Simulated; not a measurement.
# As4Ge2Br2, a composed functional: a self-consistent calculation at fixed positions

Program: an electronic-structure code (development build), plane waves with its own PAW datasets. The cell is a known structure type with other elements put in, at an estimated volume. It was generated, and needn't be a real material.

## Input

Lengths are in Å, energies in eV and positions fractional. Keys for the starting density, mixing and convergence are left out.

```yaml
crystal:
  lattice:
    - [0.0, 6.060842, 0.0]
    - [6.060842, 0.0, 0.0]
    - [3.030421, 3.030421, -5.959293]
  atoms:
    - { symbol: As, position: [0.375, 0.389, 0.75] }
    - { symbol: As, position: [0.611, 0.125, 0.25] }
    - { symbol: As, position: [0.875, 0.861, 0.75] }
    - { symbol: As, position: [0.139, 0.625, 0.25] }
    - { symbol: Ge, position: [0.5, 0.5, 0.0] }
    - { symbol: Ge, position: [0.25, 0.75, 0.5] }
    - { symbol: Br, position: [0.0, 0.0, 0.0] }
    - { symbol: Br, position: [0.75, 0.25, 0.5] }
kpoints:
  mp_grid: { grid: [4, 4, 3], shift: [0.0, 0.0, 0.0] }
magnetization:
  spin_polarized: false
scf:
  occupations: { method: methfessel_paxton, width: 0.0157 }
  lower_state_search: "off"
hamiltonian:
  pseudopotentials: { kind: paw }
  xc: { exchange: { pbe: 0.15, rpw86: 0.85 }, correlation: pbe }
basis:
  ecutwfc: 420
```

## Result

- Free energy: -33799.5758 eV per cell, -4224.9470 eV per atom (its zero depends on the PAW datasets)
- Energy extrapolated to zero smearing: -33799.5757 eV per cell
- Valence electrons: 102
- k-points at the start of the run: 17
- Spin: not polarised

Electrons near each atom are the smooth valence density's integral over a sphere (radii in Å: As 1.40, Ge 1.40, Br 1.40). The spheres may overlap, only waves up to 11 Å⁻¹ are summed, and the values aren't ionic charges.

| Atom | Electrons |
|---|---|
| As 1 | 13.91 |
| As 2 | 13.91 |
| As 3 | 13.91 |
| As 4 | 13.91 |
| Ge 5 | 12.91 |
| Ge 6 | 12.91 |
| Br 7 | 6.10 |
| Br 8 | 6.10 |

Long-wave Fourier components of the smooth valence density, as its integral over the cell times exp(-iG·r), in electrons:

| h k l | d, Å | Re | Im |
|---|---|---|---|
| 0 1 0 | 5.402 | -8.57 | 8.56 |
| 0 1 1 | 5.402 | -8.56 | -8.56 |
| 1 0 0 | 5.402 | -8.56 | -8.57 |
| 1 0 1 | 5.402 | -8.56 | 8.56 |
| 1 1 0 | 3.479 | 27.9 | 43.5 |
| 1 1 2 | 3.479 | 27.9 | -43.5 |
| 1 -1 1 | 3.479 | 27.9 | 43.5 |
| 1 -1 -1 | 3.479 | 27.9 | -43.5 |
| 0 1 2 | 3.323 | -5.57 | 5.57 |
| 0 1 -1 | 3.323 | -5.58 | -5.56 |
| 1 0 2 | 3.323 | -5.57 | -5.57 |
| 1 0 -1 | 3.323 | -5.56 | 5.58 |
| 0 2 1 | 3.030 | -14.8 | 0.00 |
| 2 0 1 | 3.030 | -14.8 | 0.00 |

This state isn't known to be the ground state.
